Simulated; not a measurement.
# Al9Sr5H, PBE: a self-consistent calculation at fixed positions

Program: an electronic-structure code (development build), plane waves with its own PAW datasets. The cell is a crystal's, with a point defect. It was generated, and needn't be a real material.

## Input

Lengths are in Å, energies in eV and positions fractional. Keys for the starting density, mixing and convergence are left out.

```yaml
crystal:
  lattice:
    - [5.989219, -0.01916, -0.07698]
    - [-3.011203, 5.114166, 0.061717]
    - [-3.15595, 1.765394, 12.126535]
  atoms:
    - { symbol: Al, position: [0.121388, 0.871334, 0.374354] }
    - { symbol: Al, position: [0.873887, 0.126211, 0.634176] }
    - { symbol: Al, position: [0.009336, 0.011723, 0.999098] }
    - { symbol: Al, position: [0.245121, 0.768018, 0.199645] }
    - { symbol: Al, position: [0.24929, 0.287953, 0.197123] }
    - { symbol: Al, position: [0.735102, 0.764722, 0.200103] }
    - { symbol: Al, position: [0.759367, 0.221892, 0.802217] }
    - { symbol: Al, position: [0.278305, 0.238941, 0.79981] }
    - { symbol: Al, position: [0.764352, 0.72409, 0.800411] }
    - { symbol: Sr, position: [0.317541, 0.685468, 0.957341] }
    - { symbol: Sr, position: [0.681372, 0.322904, 0.043512] }
    - { symbol: Sr, position: [0.504474, 0.496377, 0.504436] }
    - { symbol: Sr, position: [0.216109, 0.768779, 0.65277] }
    - { symbol: Sr, position: [0.798323, 0.219709, 0.344271] }
    - { symbol: H, position: [0.031743, 0.427646, 0.534267] }
kpoints:
  mp_grid: { grid: [4, 4, 2], shift: [0.0, 0.5, 0.5] }
magnetization:
  spin_polarized: false
scf:
  occupations: { method: fermi_dirac }
  lower_state_search: "off"
hamiltonian:
  pseudopotentials: { kind: paw }
  xc: pbe
basis:
  ecutwfc: 420
```

## Result

- Free energy: -22577.8843 eV per cell, -1505.1923 eV per atom (its zero depends on the PAW datasets)
- Energy extrapolated to zero smearing: -22577.7699 eV per cell
- Valence electrons: 78
- k-points at the start of the run: 16
- Spin: not polarised

Electrons near each atom are the smooth valence density's integral over a sphere (radii in Å: Al 1.40, Sr 1.40, H 0.66). The spheres may overlap, only waves up to 11 Å⁻¹ are summed, and the values aren't ionic charges.

| Atom | Electrons |
|---|---|
| Al 1 | 1.94 |
| Al 2 | 2.08 |
| Al 3 | 1.91 |
| Al 4 | 1.93 |
| Al 5 | 1.93 |
| Al 6 | 1.95 |
| Al 7 | 1.96 |
| Al 8 | 1.97 |
| Al 9 | 1.94 |
| Sr 10 | 8.10 |
| Sr 11 | 8.10 |
| Sr 12 | 7.97 |
| Sr 13 | 8.08 |
| Sr 14 | 8.06 |
| H 15 | 0.63 |

Long-wave Fourier components of the smooth valence density, as its integral over the cell times exp(-iG·r), in electrons:

| h k l | d, Å | Re | Im |
|---|---|---|---|
| 0 0 1 | 12.077 | 1.33 | 0.44 |
| 0 0 2 | 6.038 | 8.39 | -0.97 |
| 1 -1 -1 | 5.146 | -5.37 | -0.52 |
| 1 0 0 | 5.087 | -4.55 | -0.25 |
| 0 1 0 | 5.048 | -7.46 | -0.34 |
| 1 0 -1 | 4.978 | -11.5 | 0.53 |
| 1 -1 0 | 4.945 | -11.1 | 1.02 |
| 0 1 1 | 4.925 | -9.06 | -0.15 |
| 1 -1 -2 | 4.549 | 8.63 | -0.96 |
| 1 0 1 | 4.444 | 8.08 | -0.35 |
| 0 1 -1 | 4.430 | 10.4 | 0.71 |
| 1 0 -2 | 4.234 | -4.66 | -1.04 |
| 0 1 2 | 4.191 | -5.79 | 1.22 |
| 1 -1 1 | 4.161 | -4.66 | -1.14 |

This state isn't known to be the ground state.
